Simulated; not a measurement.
# Sc6RhTe2, r2SCAN: a self-consistent calculation at fixed positions

Program: an electronic-structure code (development build), plane waves with its own PAW datasets. The cell is strained, with displaced atoms. It was generated, and needn't be a real material.

## Input

Lengths are in Å, energies in eV and positions fractional. Keys for the starting density, mixing and convergence are left out.

```yaml
crystal:
  lattice:
    - [3.892251, 6.741878, 0.00024]
    - [-3.892528, 6.742038, -2.0e-05]
    - [0.000129, 6.3e-05, 3.871636]
  atoms:
    - { symbol: Sc, position: [0.238128, 0.759074, 0.025472] }
    - { symbol: Sc, position: [0.736348, 0.025192, 0.967753] }
    - { symbol: Sc, position: [0.981694, 0.252724, 0.013823] }
    - { symbol: Sc, position: [0.605268, 0.401344, 0.493788] }
    - { symbol: Sc, position: [0.393438, 4.4e-05, 0.504416] }
    - { symbol: Sc, position: [0.988055, 0.620579, 0.514613] }
    - { symbol: Rh, position: [0.980077, 0.017926, 0.524208] }
    - { symbol: Te, position: [0.333513, 0.329086, 0.005641] }
    - { symbol: Te, position: [0.663367, 0.664567, 0.962672] }
kpoints:
  mp_grid: { grid: [3, 3, 5], shift: [0.0, 0.0, 0.5] }
magnetization:
  spin_polarized: false
scf:
  occupations: { method: gaussian, width: 0.086 }
  lower_state_search: "off"
hamiltonian:
  pseudopotentials: { kind: paw }
  xc: r2scan
basis:
  ecutwfc: 500
```

## Result

- Free energy: -33256.0559 eV per cell, -3695.1173 eV per atom (its zero depends on the PAW datasets)
- Energy extrapolated to zero smearing: -33256.0382 eV per cell
- Valence electrons: 115
- k-points at the start of the run: 23
- Spin: not polarised

Electrons near each atom are the smooth valence density's integral over a sphere (radii in Å: Sc 1.40, Rh 1.40, Te 1.40). The spheres may overlap, only waves up to 11 Å⁻¹ are summed, and the values aren't ionic charges.

| Atom | Electrons |
|---|---|
| Sc 1 | 9.48 |
| Sc 2 | 9.61 |
| Sc 3 | 9.58 |
| Sc 4 | 9.48 |
| Sc 5 | 9.43 |
| Sc 6 | 9.41 |
| Rh 7 | 16.39 |
| Te 8 | 14.28 |
| Te 9 | 14.30 |

Long-wave Fourier components of the smooth valence density, as its integral over the cell times exp(-iG·r), in electrons:

| h k l | d, Å | Re | Im |
|---|---|---|---|
| 0 1 0 | 6.742 | 6.19 | -2.55 |
| 1 1 0 | 6.742 | 7.40 | -0.33 |
| 1 0 0 | 6.742 | 4.93 | 3.57 |
| 1 2 0 | 3.893 | 18.5 | -2.17 |
| 1 -1 0 | 3.892 | 15.9 | -0.93 |
| 2 1 0 | 3.892 | 19.8 | 4.23 |
| 0 0 1 | 3.872 | 9.32 | 4.49 |
| 0 2 0 | 3.371 | 3.07 | -4.55 |
| 2 2 0 | 3.371 | 4.30 | -1.07 |
| 2 0 0 | 3.371 | 4.49 | 3.18 |
| 1 0 1 | 3.357 | -15.9 | -0.88 |
| 0 1 -1 | 3.357 | -8.84 | -2.98 |
| 1 1 1 | 3.357 | -9.72 | -1.04 |
| 1 1 -1 | 3.357 | -10.1 | 1.15 |

This state isn't known to be the ground state.
